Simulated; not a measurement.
# TaCa2, a composed functional: a self-consistent calculation at fixed positions

Program: an electronic-structure code (development build), plane waves with its own PAW datasets. The cell is a known structure type with other elements put in, at an estimated volume, with no exact symmetry. It was generated, and needn't be a real material.

## Input

Lengths are in Å, energies in eV and positions fractional. Keys for the starting density, mixing and convergence are left out.

```yaml
crystal:
  lattice:
    - [-1.68636928, 2.94940401, 0.01859763]
    - [1.69354618, 0.07784612, 12.17127165]
    - [1.81671196, 3.02498489, 0.00162229]
  atoms:
    - { symbol: Ta, position: [0.94161, 0.009129, 0.917138] }
    - { symbol: Ca, position: [0.354762, 0.195118, 0.17833] }
    - { symbol: Ca, position: [0.197419, 0.810921, 0.328497] }
kpoints:
  mp_grid: { grid: [6, 2, 6], shift: [0.0, 0.0, 0.0] }
magnetization:
  spin_polarized: false
scf:
  occupations: { method: fermi_dirac }
  lower_state_search: "off"
hamiltonian:
  pseudopotentials: { kind: paw }
  xc: { exchange: slater, correlation: pbe }
basis:
  ecutwfc: 420
```

## Result

- Free energy: -13097.2615 eV per cell, -4365.7538 eV per atom (its zero depends on the PAW datasets)
- Energy extrapolated to zero smearing: -13097.1862 eV per cell
- Valence electrons: 33
- k-points at the start of the run: 40
- Spin: not polarised

Electrons near each atom are the smooth valence density's integral over a sphere (radii in Å: Ta 1.40, Ca 1.40). The spheres may overlap, only waves up to 11 Å⁻¹ are summed, and the values aren't ionic charges.

| Atom | Electrons |
|---|---|
| Ta 1 | 10.86 |
| Ca 2 | 8.61 |
| Ca 3 | 8.55 |

Long-wave Fourier components of the smooth valence density, as its integral over the cell times exp(-iG·r), in electrons:

| h k l | d, Å | Re | Im |
|---|---|---|---|
| 0 1 0 | 12.179 | 19.2 | -0.84 |
| 0 2 0 | 6.090 | -1.48 | -0.81 |
| 0 3 0 | 4.060 | -4.02 | -0.76 |
| 0 0 1 | 3.056 | 5.49 | -6.82 |
| 0 1 1 | 3.052 | 5.52 | -5.47 |
| 0 4 0 | 3.045 | 7.50 | -1.55 |
| 1 0 1 | 2.985 | -6.89 | 7.00 |
| 1 0 0 | 2.946 | 4.27 | -7.31 |
| 1 -1 0 | 2.938 | 4.51 | -5.65 |
| 1 1 1 | 2.904 | 0.57 | 5.28 |
| 1 -1 1 | 2.895 | -0.47 | 5.62 |
| 0 1 -1 | 2.883 | 5.10 | -4.46 |
| 0 2 1 | 2.874 | 5.78 | 6.25 |
| 1 1 0 | 2.795 | 5.78 | 3.10 |

This state isn't known to be the ground state.
